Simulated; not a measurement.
# H8N4Na4, LDA: a self-consistent calculation at fixed positions

Program: an electronic-structure code (development build), plane waves with its own PAW datasets. The cell is a slab in vacuum. It was generated, and needn't be a real material.

## Input

Lengths are in Å, energies in eV and positions fractional. Keys for the starting density, mixing and convergence are left out.

```yaml
crystal:
  lattice:
    - [6.002463, 0.0, 0.0]
    - [2.883063, 6.230174, 0.0]
    - [0.0, 0.0, 22.55672645]
  atoms:
    - { symbol: H, position: [0.164408, 0.303298, 0.57472552] }
    - { symbol: H, position: [0.954649, 0.517839, 0.57010046] }
    - { symbol: H, position: [0.631873, 0.156326, 0.41148245] }
    - { symbol: H, position: [0.615931, 0.040005, 0.45343138] }
    - { symbol: H, position: [0.534676, 0.071915, 0.59642841] }
    - { symbol: H, position: [0.719305, 0.872266, 0.6082309] }
    - { symbol: H, position: [0.3566, 0.720092, 0.54073836] }
    - { symbol: H, position: [0.378296, 0.860463, 0.4972745] }
    - { symbol: "N", position: [0.993109, 0.372414, 0.56595432] }
    - { symbol: "N", position: [0.672587, 0.120448, 0.45278684] }
    - { symbol: "N", position: [0.022874, 0.507472, 0.39176911] }
    - { symbol: "N", position: [0.328005, 0.759313, 0.50272837] }
    - { symbol: Na, position: [0.733667, 0.458879, 0.47106986] }
    - { symbol: Na, position: [0.935978, 0.024619, 0.53009232] }
    - { symbol: Na, position: [0.275224, 0.411432, 0.48136316] }
    - { symbol: Na, position: [0.060288, 0.8567, 0.41405416] }
kpoints:
  mp_grid: { grid: [4, 3, 1], shift: [0.5, 0.0, 0.0] }
magnetization:
  spin_polarized: false
scf:
  occupations: { method: fermi_dirac }
hamiltonian:
  pseudopotentials: { kind: paw }
  xc: lda
basis:
  ecutwfc: 420
efield:
  axis: 3
  dipole_correction: true
```

## Result

- Free energy: -7478.1969 eV per cell, -467.3873 eV per atom (its zero depends on the PAW datasets)
- Energy extrapolated to zero smearing: -7478.0127 eV per cell
- Valence electrons: 64
- k-points at the start of the run: 6
- Spin: not polarised

Electrons near each atom are the smooth valence density's integral over a sphere (radii in Å: H 0.66, N 1.02, Na 1.40). The spheres may overlap, only waves up to 11 Å⁻¹ are summed, and the values aren't ionic charges.

| Atom | Electrons |
|---|---|
| H 1 | 1.09 |
| H 2 | 1.14 |
| H 3 | 1.06 |
| H 4 | 1.63 |
| H 5 | 0.45 |
| H 6 | 0.45 |
| H 7 | 1.23 |
| H 8 | 1.28 |
| N 9 | 5.29 |
| N 10 | 5.56 |
| N 11 | 4.26 |
| N 12 | 5.50 |
| Na 13 | 8.30 |
| Na 14 | 8.38 |
| Na 15 | 8.35 |
| Na 16 | 8.29 |

Long-wave Fourier components of the smooth valence density, as its integral over the cell times exp(-iG·r), in electrons:

| h k l | d, Å | Re | Im |
|---|---|---|---|
| 0 0 1 | 22.557 | -59.3 | -6.60 |
| 0 0 2 | 11.278 | 46.8 | 11.0 |
| 0 0 3 | 7.519 | -30.8 | -11.9 |
| 0 1 0 | 6.230 | -4.30 | -3.05 |
| 0 1 1 | 6.005 | 6.61 | 4.98 |
| 0 1 -1 | 6.005 | 1.30 | 1.66 |
| 0 0 4 | 5.639 | 15.8 | 9.75 |
| 0 1 2 | 5.453 | -7.46 | -6.61 |
| 0 1 -2 | 5.453 | 1.05 | -1.30 |
| 1 0 0 | 5.447 | 15.6 | 0.39 |
| 1 1 0 | 5.367 | 9.49 | 6.04 |
| 1 0 1 | 5.295 | -13.8 | -2.53 |
| 1 0 -1 | 5.295 | -12.6 | 1.84 |
| 1 1 1 | 5.221 | -5.16 | -7.26 |

This state isn't known to be the ground state.
